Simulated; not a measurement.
# CaO3Ge, B3LYP5: a self-consistent calculation at fixed positions

Program: an electronic-structure code (development build), plane waves with its own PAW datasets. The system is an isolated atom, molecule or cluster in a periodic box.

## Input

Lengths are in Å, energies in eV and positions fractional. Keys for the starting density, mixing and convergence are left out.

```yaml
crystal:
  lattice:
    - [15.50534, 0.0, 0.0]
    - [0.0, 12.975016, 0.0]
    - [0.0, 0.0, 13.567996]
  atoms:
    - { symbol: Ca, position: [0.562831017, 0.414328804, 0.603779171] }
    - { symbol: O, position: [0.653285714, 0.484805334, 0.478707618] }
    - { symbol: O, position: [0.476951348, 0.561737672, 0.546327402] }
    - { symbol: Ge, position: [0.45062175, 0.585671196, 0.433249082] }
    - { symbol: O, position: [0.346714286, 0.547268696, 0.396220829] }
kpoints:
  mp_grid: { grid: [1, 1, 1], shift: [0, 0, 0] }
magnetization:
  spin_polarized: false
scf:
  occupations: { method: gaussian, width: 0.0226 }
hamiltonian:
  pseudopotentials: { kind: paw }
  xc: b3lyp5
basis:
  ecutwfc: 420
```

## Result

- Free energy: -7819.9874 eV per cell, -1563.9975 eV per atom (its zero depends on the PAW datasets)
- Valence electrons: 42
- k-points at the start of the run: 1
- Spin: not polarised

Electrons near each atom are the smooth valence density's integral over a sphere (radii in Å: Ca 1.40, O 0.95, Ge 1.40). The spheres may overlap, only waves up to 11 Å⁻¹ are summed, and the values aren't ionic charges.

| Atom | Electrons |
|---|---|
| Ca 1 | 8.29 |
| O 2 | 5.32 |
| O 3 | 5.77 |
| Ge 4 | 14.03 |
| O 5 | 5.51 |

Long-wave Fourier components of the smooth valence density, as its integral over the cell times exp(-iG·r), in electrons:

| h k l | d, Å | Re | Im |
|---|---|---|---|
| 1 0 0 | 15.505 | -34.3 | -1.46 |
| 0 0 1 | 13.568 | -36.5 | -3.10 |
| 0 1 0 | 12.975 | -37.2 | 6.02 |
| 1 0 1 | 10.211 | 24.2 | 1.87 |
| 1 0 -1 | 10.211 | 35.6 | -0.52 |
| 1 1 0 | 9.951 | 36.1 | -4.32 |
| 1 -1 0 | 9.951 | 24.1 | 6.49 |
| 0 1 1 | 9.377 | 38.0 | -2.76 |
| 0 1 -1 | 9.377 | 26.9 | -8.67 |
| 1 1 1 | 8.024 | -31.1 | 3.01 |
| 1 1 -1 | 8.024 | -31.6 | 6.78 |
| 1 -1 1 | 8.024 | -11.5 | -6.00 |
| 1 -1 -1 | 8.024 | -30.9 | -5.14 |
| 2 0 0 | 7.753 | 17.5 | 3.09 |

This state isn't known to be the ground state.
